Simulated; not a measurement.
# Ge4Ca4Mn4, PBE +U: a self-consistent calculation at fixed positions

Program: an electronic-structure code (development build), plane waves with its own PAW datasets. The cell is disordered. It was generated, and needn't be a real material.

## Input

Lengths are in Å, energies in eV and positions fractional. Keys for the starting density, mixing and convergence are left out.

```yaml
crystal:
  lattice:
    - [6.915018, 0.332436, -0.959944]
    - [0.706183, 5.824962, -0.789816]
    - [0.991118, 0.910575, 6.364788]
  atoms:
    - { symbol: Ge, position: [0.775688, 0.471941, 0.630912] }
    - { symbol: Ge, position: [0.148576, 0.427691, 0.086983] }
    - { symbol: Ge, position: [0.355491, 0.31435, 0.555623] }
    - { symbol: Ge, position: [0.555463, 0.059908, 0.300274] }
    - { symbol: Ca, position: [0.777045, 0.950062, 0.661197] }
    - { symbol: Ca, position: [0.449556, 0.630235, 0.227656] }
    - { symbol: Ca, position: [0.797634, 0.277737, 0.036433] }
    - { symbol: Ca, position: [0.117951, 0.04732, 0.357041] }
    - { symbol: Mn, position: [0.127357, 0.915173, 0.918213] }
    - { symbol: Mn, position: [0.423649, 0.711735, 0.672613] }
    - { symbol: Mn, position: [0.815301, 0.770157, 0.092629] }
    - { symbol: Mn, position: [0.433984, 0.136033, 0.922503] }
kpoints:
  mp_grid: { grid: [3, 3, 3], shift: [0.0, 0.0, 0.5] }
magnetization:
  spin_polarized: false
scf:
  occupations: { method: fermi_dirac }
  lower_state_search: "off"
hamiltonian:
  pseudopotentials: { kind: paw }
  xc: pbe
  hubbard:
    projectors: all-electron-ortho-atomic
    sites: [{ species: Mn, l: d, u_eff: 1.27 }]
basis:
  ecutwfc: 420
```

## Result

- Free energy: -40028.8174 eV per cell, -3335.7348 eV per atom (its zero depends on the PAW datasets)
- Energy extrapolated to zero smearing: -40028.5593 eV per cell
- Valence electrons: 156
- k-points at the start of the run: 14
- Spin: not polarised

Electrons near each atom are the smooth valence density's integral over a sphere (radii in Å: Ge 1.40, Ca 1.40, Mn 1.40). The spheres may overlap, only waves up to 11 Å⁻¹ are summed, and the values aren't ionic charges.

| Atom | Electrons |
|---|---|
| Ge 1 | 12.70 |
| Ge 2 | 12.81 |
| Ge 3 | 12.87 |
| Ge 4 | 13.06 |
| Ca 5 | 8.61 |
| Ca 6 | 8.60 |
| Ca 7 | 8.69 |
| Ca 8 | 8.54 |
| Mn 9 | 14.16 |
| Mn 10 | 14.15 |
| Mn 11 | 14.20 |
| Mn 12 | 14.29 |

Eigenvalues of the Hubbard occupation matrices (for one spin):

- Mn 9 3d: 0.41 0.43 0.66 0.72 0.80
- Mn 10 3d: 0.32 0.52 0.62 0.66 0.87
- Mn 11 3d: 0.44 0.52 0.57 0.71 0.85
- Mn 12 3d: 0.46 0.52 0.62 0.68 0.76

Long-wave Fourier components of the smooth valence density, as the integral over the cell of the density times exp(-iG·r), in electrons:

| h k l | d, Å | Re | Im |
|---|---|---|---|
| 1 0 0 | 6.870 | -17.9 | -4.32 |
| 0 0 1 | 6.502 | 15.3 | 2.99 |
| 0 1 0 | 5.819 | 10.8 | -2.53 |
| 1 1 0 | 4.904 | -10.7 | 4.80 |
| 1 0 1 | 4.767 | 20.1 | -7.34 |
| 1 0 -1 | 4.679 | 17.9 | 2.16 |
| 0 1 1 | 4.383 | 5.24 | 0.63 |
| 0 1 -1 | 4.291 | 13.4 | 7.48 |
| 1 -1 0 | 4.087 | 7.39 | -7.17 |
| 1 1 1 | 3.976 | 3.12 | 21.9 |
| 1 1 -1 | 3.857 | -18.1 | -5.46 |
| 1 -1 -1 | 3.467 | -17.8 | -8.62 |
| 1 -1 1 | 3.454 | 4.58 | -8.36 |
| 2 0 0 | 3.435 | -6.90 | 14.3 |

This state isn't known to be the ground state. Spin polarisation was switched off, and a magnetic state may lie much lower.
